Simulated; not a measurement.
# LuAuSn3, a composed functional: a self-consistent calculation at fixed positions

Program: an electronic-structure code (development build), plane waves with its own PAW datasets. The cell is a known structure type with other elements put in, at an estimated volume. It was generated, and needn't be a real material.

## Input

Lengths are in Å, energies in eV and positions fractional. Keys for the starting density, mixing and convergence are left out.

```yaml
crystal:
  lattice:
    - [0.0, 4.8167, 0.0]
    - [4.8167, 0.0, 0.0]
    - [2.40835, 2.40835, -5.354475]
  atoms:
    - { symbol: Lu, position: [0.0, 0.0, 0.0] }
    - { symbol: Au, position: [0.35808, 0.35808, 0.28384] }
    - { symbol: Sn, position: [0.60039, 0.60039, 0.79922] }
    - { symbol: Sn, position: [0.24971, 0.74971, 0.50058] }
    - { symbol: Sn, position: [0.74971, 0.24971, 0.50058] }
kpoints:
  mp_grid: { grid: [3, 3, 2], shift: [0, 0, 0] }
magnetization:
  spin_polarized: false
scf:
  occupations: { method: gaussian, width: 0.0806 }
hamiltonian:
  pseudopotentials: { kind: paw }
  xc:
    exchange: pbe
    correlation: pbe
    exx: { coeff: 0.318, omega: 0.144 }
basis:
  ecutwfc: 420
```

## Result

The hybrid ran on the mesh above. Its free energy and density were then corrected to a 4×4×4 mesh, by adding the change that a PBE run showed between the two meshes.

- Free energy: -45973.6982 eV per cell, -9194.7396 eV per atom (its zero depends on the PAW datasets)
- Valence electrons: 86
- k-points at the start of the run: 8
- Spin: not polarised

Electrons near each atom are the smooth valence density's integral over a sphere (radii in Å: Lu 1.40, Au 1.40, Sn 1.40). The spheres may overlap, only waves up to 11 Å⁻¹ are summed, and the values aren't ionic charges.

| Atom | Electrons |
|---|---|
| Lu 1 | 22.54 |
| Au 2 | 18.11 |
| Sn 3 | 12.42 |
| Sn 4 | 12.35 |
| Sn 5 | 12.35 |

Long-wave Fourier components of the smooth valence density, as its integral over the cell times exp(-iG·r), in electrons:

| h k l | d, Å | Re | Im |
|---|---|---|---|
| 0 0 1 | 5.354 | -1.36 | -4.77 |
| 0 1 0 | 4.393 | 2.27 | -5.45 |
| 0 1 1 | 4.393 | 2.27 | 5.46 |
| 1 0 0 | 4.393 | 2.27 | -5.45 |
| 1 0 1 | 4.393 | 2.27 | 5.46 |
| 1 1 1 | 3.406 | 22.1 | 0.01 |
| 1 -1 0 | 3.406 | 22.1 | 0.00 |
| 1 1 0 | 2.874 | 32.3 | 3.62 |
| 1 1 2 | 2.874 | 32.3 | -3.61 |
| 1 -1 1 | 2.874 | 32.3 | -3.61 |
| 1 -1 -1 | 2.874 | 32.3 | 3.61 |
| 0 1 2 | 2.868 | 29.1 | -2.39 |
| 0 1 -1 | 2.868 | 29.1 | 2.38 |
| 1 0 2 | 2.868 | 29.1 | -2.39 |

This state isn't known to be the ground state.
